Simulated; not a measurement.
# Ti2Te2, r2SCAN: a self-consistent calculation at fixed positions

Program: an electronic-structure code (development build), plane waves with its own PAW datasets. The cell is a known structure type with other elements put in, at an estimated volume. It was generated, and needn't be a real material.

## Input

Lengths are in Å, energies in eV and positions fractional. Keys for the starting density, mixing and convergence are left out.

```yaml
crystal:
  lattice:
    - [5.94858363, 2.97429182, 2.97429182]
    - [2.97429182, 5.94858363, 2.97429182]
    - [2.97429182, 2.97429182, 5.94858363]
  atoms:
    - { symbol: Ti, position: [0.0, 0.0, 0.0], spin: 2.0 }
    - { symbol: Ti, position: [0.5, 0.5, 0.5], spin: -2.0 }
    - { symbol: Te, position: [0.25, 0.25, 0.25] }
    - { symbol: Te, position: [0.75, 0.75, 0.75] }
kpoints:
  mp_grid: { grid: [5, 5, 5], shift: [0.5, 0.5, 0.5] }
magnetization:
  spin_polarized: true
scf:
  occupations: { method: gaussian, width: 0.0422 }
hamiltonian:
  pseudopotentials: { kind: paw }
  xc: r2scan
basis:
  ecutwfc: 500
```

## Result

- Free energy: -19000.8249 eV per cell, -4750.2062 eV per atom (its zero depends on the PAW datasets)
- Energy extrapolated to zero smearing: -19000.8249 eV per cell
- Valence electrons: 56
- k-points at the start of the run: 63 (the crystal's symmetry wasn't imposed)
- Spin: collinear
- Total spin moment of the cell: about 0.0 μB

Electrons near each atom are the smooth valence density's integral over a sphere (radii in Å: Ti 1.40, Te 1.40). The spheres may overlap, only waves up to 11 Å⁻¹ are summed, and the values aren't ionic charges. The spin moments are the program's own, from other spheres that don't overlap.

| Atom | Electrons | Spin moment, μB |
|---|---|---|
| Ti 1 | 10.57 | 1.64 |
| Ti 2 | 10.57 | -1.64 |
| Te 3 | 14.26 | 0.00 |
| Te 4 | 14.26 | 0.00 |

Long-wave Fourier components of the smooth valence density, as its integral over the cell times exp(-iG·r), in electrons:

| h k l | d, Å | Re | Im |
|---|---|---|---|
| 2 2 2 | 3.434 | -5.00 | 0.00 |
| 1 0 1 | 3.434 | -4.96 | 0.00 |
| 0 1 1 | 3.434 | -5.02 | 0.00 |
| 1 1 0 | 3.434 | -5.02 | 0.00 |
| 1 1 2 | 2.974 | 33.1 | 0.00 |
| 1 2 1 | 2.974 | 33.1 | 0.00 |
| 2 1 1 | 2.974 | 33.1 | 0.00 |
| 3 2 3 | 2.103 | 23.3 | 0.00 |
| 2 3 3 | 2.103 | 23.1 | 0.00 |
| 3 3 2 | 2.103 | 23.1 | 0.00 |
| 0 1 -1 | 2.103 | 23.4 | 0.00 |
| 1 0 -1 | 2.103 | 23.1 | 0.00 |
| 1 -1 0 | 2.103 | 23.4 | 0.00 |
| 4 3 3 | 1.794 | -1.57 | 0.00 |

This state isn't known to be the ground state.
